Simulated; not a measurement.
# Ni3V, LDA with spin-orbit coupling: a self-consistent calculation at fixed positions

Program: an electronic-structure code (development build), plane waves with its own PAW datasets. The cell is a known structure type with other elements put in, then strained and with its atoms displaced. It was generated, and needn't be a real material.

## Input

Lengths are in Å, energies in eV and positions fractional. Keys for the starting density, mixing and convergence are left out.

```yaml
crystal:
  lattice:
    - [0.013951, 3.576124, 0.04422]
    - [3.468395, 0.013951, -0.01575]
    - [1.757165, 1.750138, -3.617905]
  atoms:
    - { symbol: Ni, position: [0.735863, 0.228234, 0.507791], spin: 2, spin_axis: [0.4006, 0.399, -0.82481] }
    - { symbol: Ni, position: [0.195242, 0.776375, 0.50045], spin: 2, spin_axis: [0.4006, 0.399, -0.82481] }
    - { symbol: Ni, position: [0.477085, 0.469901, 0.999437], spin: 2, spin_axis: [0.4006, 0.399, -0.82481] }
    - { symbol: V, position: [0.973945, 0.010728, 0.979548], spin: 2, spin_axis: [0.4006, 0.399, -0.82481] }
kpoints:
  mp_grid: { grid: [6, 6, 5], shift: [0.5, 0.0, 0.0] }
magnetization:
  noncollinear: true
  spin_orbit: true
scf:
  occupations: { method: methfessel_paxton, width: 0.2601 }
hamiltonian:
  pseudopotentials: { kind: paw_fr }
  xc: lda
basis:
  ecutwfc: 420
```

## Result

- Free energy: -20182.2641 eV per cell, -5045.5660 eV per atom (its zero depends on the PAW datasets)
- Energy extrapolated to zero smearing: -20182.2683 eV per cell
- Valence electrons: 67
- k-points at the start of the run: 180
- Spin: spinor wavefunctions, with every site's spin moment under 0.01 μB

Electrons near each atom are the smooth valence density's integral over a sphere (radii in Å: Ni 1.38, V 1.40). The spheres may overlap, only waves up to 11 Å⁻¹ are summed, and the values aren't ionic charges.

| Atom | Electrons |
|---|---|
| Ni 1 | 18.11 |
| Ni 2 | 18.09 |
| Ni 3 | 18.08 |
| V 4 | 12.57 |

Long-wave Fourier components of the smooth valence density, as the integral over the cell of the density times exp(-iG·r), in electrons:

| h k l | d, Å | Re | Im |
|---|---|---|---|
| 0 0 1 | 3.631 | -5.42 | 2.04 |
| 1 0 0 | 3.240 | -1.79 | 0.18 |
| 1 0 1 | 3.177 | -9.69 | -0.35 |
| 0 1 1 | 3.141 | -8.66 | -2.01 |
| 0 1 0 | 3.119 | -0.91 | -3.27 |
| 1 1 1 | 2.499 | -5.65 | 1.36 |
| 1 -1 0 | 2.479 | -3.77 | -4.32 |
| 1 -1 -1 | 2.071 | 36.6 | 5.35 |
| 1 1 0 | 2.069 | 37.0 | 8.38 |
| 1 1 2 | 2.049 | 36.5 | 8.72 |
| 1 0 -1 | 2.028 | -6.86 | -1.81 |
| 1 -1 1 | 2.025 | 35.6 | 5.65 |
| 0 1 2 | 1.994 | -2.51 | -1.13 |
| 1 0 2 | 1.982 | -1.63 | 1.31 |

This state isn't known to be the ground state.
